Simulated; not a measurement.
# RbO2Tb, HSE06: a self-consistent calculation at fixed positions

Program: an electronic-structure code (development build), plane waves with its own PAW datasets. The cell is a known structure type with other elements put in, then strained and with its atoms displaced. It was generated, and needn't be a real material.

## Input

Lengths are in Å, energies in eV and positions fractional. Keys for the starting density, mixing and convergence are left out.

```yaml
crystal:
  lattice:
    - [3.362396, -0.071634, -0.077109]
    - [-1.743234, 3.045972, 0.035208]
    - [-1.845163, 1.032023, 6.405207]
  atoms:
    - { symbol: Rb, position: [0.016438, 0.010439, 0.003762] }
    - { symbol: O, position: [0.219706, 0.775515, 0.669583] }
    - { symbol: O, position: [0.776022, 0.227445, 0.332074] }
    - { symbol: Tb, position: [0.506742, 0.495335, 0.500432], spin: 6.0 }
kpoints:
  mp_grid: { grid: [6, 6, 3], shift: [0, 0, 0] }
magnetization:
  spin_polarized: true
scf:
  occupations: { method: fermi_dirac }
hamiltonian:
  pseudopotentials: { kind: paw }
  xc: hse06
basis:
  ecutwfc: 420
```

## Result

- Free energy: -14355.2131 eV per cell, -3588.8033 eV per atom (its zero depends on the PAW datasets)
- Energy extrapolated to zero smearing: -14355.2131 eV per cell
- Valence electrons: 40
- k-points at the start of the run: 56
- Spin: collinear
- Total spin moment of the cell: about 6.0 μB

Electrons near each atom are the smooth valence density's integral over a sphere (radii in Å: Rb 1.40, O 0.95, Tb 1.40). The spheres may overlap, only waves up to 11 Å⁻¹ are summed, and the values aren't ionic charges. The spin moments are the program's own, from other spheres that don't overlap.

| Atom | Electrons | Spin moment, μB |
|---|---|---|
| Rb 1 | 7.54 | 0.00 |
| O 2 | 5.77 | 0.00 |
| O 3 | 5.77 | 0.00 |
| Tb 4 | 17.06 | 5.85 |

Long-wave Fourier components of the smooth valence density, as its integral over the cell times exp(-iG·r), in electrons:

| h k l | d, Å | Re | Im |
|---|---|---|---|
| 0 0 1 | 6.363 | -14.9 | -0.09 |
| 0 0 2 | 3.181 | 11.5 | -0.22 |
| 0 1 0 | 2.973 | -5.93 | -0.62 |
| 1 -1 -1 | 2.967 | -5.60 | 0.78 |
| 0 1 1 | 2.866 | 6.63 | 0.07 |
| 1 0 0 | 2.832 | -5.58 | 0.09 |
| 1 -1 0 | 2.819 | 6.40 | -1.12 |
| 1 0 -1 | 2.790 | 6.35 | -0.89 |
| 1 -1 -2 | 2.576 | 19.9 | -0.42 |
| 0 1 -1 | 2.549 | 19.8 | 0.15 |
| 1 0 1 | 2.423 | 18.5 | -0.75 |
| 0 1 2 | 2.359 | -0.82 | -0.65 |
| 1 0 -2 | 2.346 | -0.96 | 0.32 |
| 1 -1 1 | 2.309 | -0.99 | 0.61 |

This state isn't known to be the ground state. A hybrid can settle in a wrong state on a partly filled d or f shell, so these values are doubtful.
